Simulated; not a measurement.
# Se4Sb6, a composed functional: a self-consistent calculation at fixed positions

Program: an electronic-structure code (development build), plane waves with its own PAW datasets. The cell is a known structure type with other elements put in, at an estimated volume. It was generated, and needn't be a real material.

## Input

Lengths are in Å, energies in eV and positions fractional. Keys for the starting density, mixing and convergence are left out.

```yaml
crystal:
  lattice:
    - [3.740395, 5.322888, 0.0]
    - [3.740395, -5.322888, 0.0]
    - [0.0, 0.0, -7.729995]
  atoms:
    - { symbol: Se, position: [0.5735, 0.4265, 0.3256] }
    - { symbol: Se, position: [0.4265, 0.5735, 0.8256] }
    - { symbol: Se, position: [0.0987, 0.9013, 0.0452] }
    - { symbol: Se, position: [0.9013, 0.0987, 0.5452] }
    - { symbol: Sb, position: [0.7895, 0.2105, 0.0] }
    - { symbol: Sb, position: [0.2105, 0.7895, 0.5] }
    - { symbol: Sb, position: [0.0644, 0.397, 0.1651] }
    - { symbol: Sb, position: [0.9356, 0.603, 0.6651] }
    - { symbol: Sb, position: [0.603, 0.9356, 0.1651] }
    - { symbol: Sb, position: [0.397, 0.0644, 0.6651] }
kpoints:
  mp_grid: { grid: [3, 3, 3], shift: [0.0, 0.0, 0.0] }
magnetization:
  spin_polarized: false
scf:
  occupations: { method: fermi_dirac }
  lower_state_search: "off"
hamiltonian:
  pseudopotentials: { kind: paw }
  xc: { exchange: r2scan, correlation: pbe }
total_charge: 1
basis:
  ecutwfc: 500
```

## Result

- Free energy: -60893.8070 eV per cell, -6089.3807 eV per atom (its zero depends on the PAW datasets)
- Energy extrapolated to zero smearing: -60893.7211 eV per cell
- Valence electrons: 153
- k-points at the start of the run: 8
- Spin: not polarised

Electrons near each atom are the smooth valence density's integral over a sphere (radii in Å: Se 1.40, Sb 1.40). The spheres may overlap, only waves up to 11 Å⁻¹ are summed, and the values aren't ionic charges.

| Atom | Electrons |
|---|---|
| Se 1 | 14.64 |
| Se 2 | 14.64 |
| Se 3 | 14.67 |
| Se 4 | 14.67 |
| Sb 5 | 13.80 |
| Sb 6 | 13.80 |
| Sb 7 | 13.14 |
| Sb 8 | 13.14 |
| Sb 9 | 13.14 |
| Sb 10 | 13.14 |

Long-wave Fourier components of the smooth valence density, as its integral over the cell times exp(-iG·r), in electrons:

| h k l | d, Å | Re | Im |
|---|---|---|---|
| 0 1 0 | 6.121 | 7.00 | 0.00 |
| 1 0 0 | 6.121 | 7.00 | 0.00 |
| 1 -1 0 | 5.323 | -19.8 | 0.00 |
| 0 1 1 | 4.799 | -10.5 | -4.67 |
| 0 1 -1 | 4.799 | 10.5 | -4.67 |
| 1 0 1 | 4.799 | 10.5 | 4.67 |
| 1 0 -1 | 4.799 | -10.5 | 4.67 |
| 1 -1 1 | 4.384 | 7.94 | 16.3 |
| 1 -1 -1 | 4.384 | -7.94 | 16.3 |
| 0 0 2 | 3.865 | 7.29 | -29.8 |
| 1 1 0 | 3.740 | 30.0 | 0.00 |
| 0 1 2 | 3.268 | 31.1 | -28.7 |
| 0 1 -2 | 3.268 | 31.1 | 28.7 |
| 1 0 2 | 3.268 | 31.1 | -28.7 |

This state isn't known to be the ground state.
